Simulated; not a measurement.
# TmSe2Na, r2SCAN: a self-consistent calculation at fixed positions

Program: an electronic-structure code (development build), plane waves with its own PAW datasets. The cell is a known structure type with other elements put in, at an estimated volume. It was generated, and needn't be a real material.

## Input

Lengths are in Å, energies in eV and positions fractional. Keys for the starting density, mixing and convergence are left out.

```yaml
crystal:
  lattice:
    - [2.042644, 3.537963, 0.0]
    - [-2.042644, 3.537963, 0.0]
    - [0.0, -2.358639, 6.903153]
  atoms:
    - { symbol: Tm, position: [0.0, 0.0, 0.0] }
    - { symbol: Se, position: [0.25716, 0.25716, 0.77148] }
    - { symbol: Se, position: [0.74284, 0.74284, 0.22852] }
    - { symbol: Na, position: [0.5, 0.5, 0.5] }
kpoints:
  mp_grid: { grid: [5, 5, 3], shift: [0.5, 0.5, 0.5] }
magnetization:
  spin_polarized: false
scf:
  occupations: { method: fermi_dirac, width: 0.0231 }
hamiltonian:
  pseudopotentials: { kind: paw }
  xc: r2scan
basis:
  ecutwfc: 500
```

## Result

- Free energy: -25373.7204 eV per cell, -6343.4301 eV per atom (its zero depends on the PAW datasets)
- Energy extrapolated to zero smearing: -25373.7041 eV per cell
- Valence electrons: 64
- k-points at the start of the run: 38 (the crystal's symmetry wasn't imposed)
- Spin: not polarised

Electrons near each atom are the smooth valence density's integral over a sphere (radii in Å: Tm 1.40, Se 1.40, Na 1.40). The spheres may overlap, only waves up to 11 Å⁻¹ are summed, and the values aren't ionic charges.

| Atom | Electrons |
|---|---|
| Tm 1 | 20.76 |
| Se 2 | 15.09 |
| Se 3 | 15.09 |
| Na 4 | 8.25 |

Long-wave Fourier components of the smooth valence density, as its integral over the cell times exp(-iG·r), in electrons:

| h k l | d, Å | Re | Im |
|---|---|---|---|
| 0 0 1 | 6.903 | 16.6 | 0.00 |
| 0 1 0 | 3.487 | 8.86 | 0.00 |
| 1 0 0 | 3.487 | 8.86 | 0.00 |
| 1 1 -1 | 3.487 | 8.86 | 0.00 |
| 0 0 2 | 3.452 | 0.94 | 0.00 |
| 1 1 0 | 3.348 | 0.23 | 0.00 |
| 0 1 -1 | 3.348 | 0.23 | 0.00 |
| 1 0 -1 | 3.348 | 0.25 | 0.00 |
| 0 1 1 | 2.921 | 43.2 | 0.00 |
| 1 0 1 | 2.921 | 43.2 | 0.00 |
| 1 1 -2 | 2.921 | 43.2 | 0.00 |
| 1 1 1 | 2.690 | 3.82 | 0.00 |
| 0 1 -2 | 2.690 | 3.82 | 0.00 |
| 1 0 -2 | 2.690 | 3.81 | 0.00 |

This state isn't known to be the ground state.
